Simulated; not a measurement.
# Mg2Te2, r2SCAN: a self-consistent calculation at fixed positions

Program: an electronic-structure code (development build), plane waves with its own PAW datasets. The cell is strained, with displaced atoms. It was generated, and needn't be a real material.

## Input

Lengths are in Å, energies in eV and positions fractional. Keys for the starting density, mixing and convergence are left out.

```yaml
crystal:
  lattice:
    - [4.312986, 0.030049, 0.060706]
    - [-2.13047, 4.006064, -0.043759]
    - [0.098882, -0.025214, 7.456389]
  atoms:
    - { symbol: Mg, position: [0.343772, 0.674129, 0.008797] }
    - { symbol: Mg, position: [0.674409, 0.357251, 0.512454] }
    - { symbol: Te, position: [0.321845, 0.667075, 0.369302] }
    - { symbol: Te, position: [0.666302, 0.320392, 0.85578] }
kpoints:
  mp_grid: { grid: [5, 5, 3], shift: [0.5, 0.5, 0.0] }
magnetization:
  spin_polarized: false
scf:
  occupations: { method: fermi_dirac }
  lower_state_search: "off"
hamiltonian:
  pseudopotentials: { kind: paw }
  xc: r2scan
basis:
  ecutwfc: 500
```

## Result

- Free energy: -17846.4282 eV per cell, -4461.6070 eV per atom (its zero depends on the PAW datasets)
- Energy extrapolated to zero smearing: -17846.4282 eV per cell
- Valence electrons: 52
- k-points at the start of the run: 38
- Spin: not polarised

Electrons near each atom are the smooth valence density's integral over a sphere (radii in Å: Mg 1.40, Te 1.40). The spheres may overlap, only waves up to 11 Å⁻¹ are summed, and the values aren't ionic charges.

| Atom | Electrons |
|---|---|
| Mg 1 | 8.87 |
| Mg 2 | 8.98 |
| Te 3 | 14.30 |
| Te 4 | 14.30 |

Long-wave Fourier components of the smooth valence density, as the integral over the cell of the density times exp(-iG·r), in electrons:

| h k l | d, Å | Re | Im |
|---|---|---|---|
| 0 0 1 | 7.454 | -0.94 | 1.01 |
| 0 1 0 | 4.021 | -19.4 | 0.39 |
| 1 0 0 | 3.821 | -18.5 | 0.05 |
| 1 -1 0 | 3.779 | -19.6 | -0.27 |
| 0 0 2 | 3.727 | 11.7 | 20.0 |
| 0 1 -1 | 3.549 | -13.3 | 0.00 |
| 0 1 1 | 3.529 | 17.4 | 0.27 |
| 1 0 1 | 3.430 | -15.9 | -1.54 |
| 1 -1 1 | 3.408 | 13.8 | 1.61 |
| 1 0 -1 | 3.372 | 13.9 | 0.06 |
| 1 -1 -1 | 3.334 | -14.0 | 2.49 |
| 0 1 -2 | 2.743 | -6.05 | 8.96 |
| 0 1 2 | 2.724 | -6.18 | -4.75 |
| 1 0 2 | 2.697 | -4.67 | -7.76 |

This state isn't known to be the ground state.
